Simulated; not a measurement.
# Sr2Ba2C2O6, a composed functional: a self-consistent calculation at fixed positions

Program: an electronic-structure code (development build), plane waves with its own PAW datasets. The cell is a known structure type with other elements put in, at an estimated volume. It was generated, and needn't be a real material.

## Input

Lengths are in Å, energies in eV and positions fractional. Keys for the starting density, mixing and convergence are left out.

```yaml
crystal:
  lattice:
    - [5.470518, 0.0, 0.0]
    - [-2.735259, 4.73761, 0.0]
    - [0.0, 0.0, 13.231117]
  atoms:
    - { symbol: Sr, position: [0.3333, 0.6667, 0.305] }
    - { symbol: Sr, position: [0.6666, 0.3333, 0.805] }
    - { symbol: Ba, position: [0.3333, 0.6667, 0.0] }
    - { symbol: Ba, position: [0.6666, 0.3333, 0.5] }
    - { symbol: C, position: [0.0, 0.0, 0.422] }
    - { symbol: C, position: [0.0, 0.0, 0.922] }
    - { symbol: O, position: [0.137, 0.863, 0.425] }
    - { symbol: O, position: [0.274, 0.137, 0.925] }
    - { symbol: O, position: [0.137, 0.274, 0.425] }
    - { symbol: O, position: [0.863, 0.137, 0.925] }
    - { symbol: O, position: [0.726, 0.863, 0.425] }
    - { symbol: O, position: [0.863, 0.726, 0.925] }
kpoints:
  mp_grid: { grid: [4, 4, 2], shift: [0.0, 0.0, 0.5] }
magnetization:
  spin_polarized: false
scf:
  occupations: { method: gaussian, width: 0.2842 }
  lower_state_search: "off"
hamiltonian:
  pseudopotentials: { kind: paw }
  xc: { exchange: { b88: 0.33, rpbe: 0.67 }, correlation: lyp }
basis:
  ecutwfc: 420
```

## Result

- Free energy: -22952.1964 eV per cell, -1912.6830 eV per atom (its zero depends on the PAW datasets)
- Energy extrapolated to zero smearing: -22952.1231 eV per cell
- Valence electrons: 84
- k-points at the start of the run: 10
- Spin: not polarised

Electrons near each atom are the smooth valence density's integral over a sphere (radii in Å: Sr 1.40, Ba 1.40, C 1.06, O 0.95). The spheres may overlap, only waves up to 11 Å⁻¹ are summed, and the values aren't ionic charges.

| Atom | Electrons |
|---|---|
| Sr 1 | 8.01 |
| Sr 2 | 8.01 |
| Ba 3 | 7.33 |
| Ba 4 | 7.33 |
| C 5 | 5.81 |
| C 6 | 5.81 |
| O 7 | 5.95 |
| O 8 | 5.95 |
| O 9 | 5.95 |
| O 10 | 5.95 |
| O 11 | 5.95 |
| O 12 | 5.95 |

Long-wave Fourier components of the smooth valence density, as its integral over the cell times exp(-iG·r), in electrons:

| h k l | d, Å | Re | Im |
|---|---|---|---|
| 0 0 2 | 6.616 | 26.4 | 43.3 |
| 0 1 0 | 4.738 | 5.19 | 0.00 |
| 1 0 0 | 4.738 | 5.19 | 0.00 |
| 1 -1 0 | 4.738 | 5.19 | 0.00 |
| 0 1 1 | 4.460 | 13.2 | 1.13 |
| 0 1 -1 | 4.460 | -13.2 | 1.13 |
| 1 0 1 | 4.460 | -13.2 | -1.13 |
| 1 0 -1 | 4.460 | 13.2 | -1.12 |
| 1 -1 1 | 4.460 | 13.2 | 1.13 |
| 1 -1 -1 | 4.460 | -13.2 | 1.12 |
| 0 1 2 | 3.852 | 9.32 | 9.89 |
| 0 1 -2 | 3.852 | 9.32 | -9.89 |
| 1 0 2 | 3.852 | 9.32 | 9.89 |
| 1 0 -2 | 3.852 | 9.32 | -9.89 |

This state isn't known to be the ground state.
